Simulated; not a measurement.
# SrAg, PBE: a self-consistent calculation at fixed positions

Program: an electronic-structure code (development build), plane waves with its own PAW datasets. The cell is a known structure type with other elements put in, at an estimated volume. It was generated, and needn't be a real material.

## Input

Lengths are in Å, energies in eV and positions fractional. Keys for the starting density, mixing and convergence are left out.

```yaml
crystal:
  lattice:
    - [3.696611, 0.0, 0.0]
    - [0.0, 3.696611, 0.0]
    - [0.0, 0.0, 3.696611]
  atoms:
    - { symbol: Sr, position: [0.0, 0.0, 0.0] }
    - { symbol: Ag, position: [0.5, 0.5, 0.5] }
kpoints:
  mp_grid: { grid: [5, 5, 5], shift: [0.5, 0.5, 0.5] }
magnetization:
  spin_polarized: false
scf:
  occupations: { method: fermi_dirac }
  lower_state_search: "off"
hamiltonian:
  pseudopotentials: { kind: paw }
  xc: pbe
basis:
  ecutwfc: 420
```

## Result

- Free energy: -11135.1738 eV per cell, -5567.5869 eV per atom (its zero depends on the PAW datasets)
- Energy extrapolated to zero smearing: -11135.1658 eV per cell
- Valence electrons: 29
- k-points at the start of the run: 10
- Spin: not polarised

Electrons near each atom are the smooth valence density's integral over a sphere (radii in Å: Sr 1.40, Ag 1.40). The spheres may overlap, only waves up to 11 Å⁻¹ are summed, and the values aren't ionic charges.

| Atom | Electrons |
|---|---|
| Sr 1 | 8.12 |
| Ag 2 | 18.10 |

Long-wave Fourier components of the smooth valence density, as the integral over the cell of the density times exp(-iG·r), in electrons:

| h k l | d, Å | Re | Im |
|---|---|---|---|
| 0 0 1 | 3.697 | -8.68 | 0.00 |
| 0 1 0 | 3.697 | -8.68 | 0.00 |
| 1 0 0 | 3.697 | -8.68 | 0.00 |
| 0 1 1 | 2.614 | 15.1 | 0.00 |
| 0 1 -1 | 2.614 | 15.1 | 0.00 |
| 1 0 1 | 2.614 | 15.1 | 0.00 |
| 1 0 -1 | 2.614 | 15.1 | 0.00 |
| 1 1 0 | 2.614 | 15.1 | 0.00 |
| 1 -1 0 | 2.614 | 15.1 | 0.00 |
| 1 1 1 | 2.134 | -6.26 | 0.00 |
| 1 1 -1 | 2.134 | -6.26 | 0.00 |
| 1 -1 1 | 2.134 | -6.26 | 0.00 |
| 1 -1 -1 | 2.134 | -6.26 | 0.00 |
| 0 0 2 | 1.848 | 9.27 | 0.00 |

This state isn't known to be the ground state.
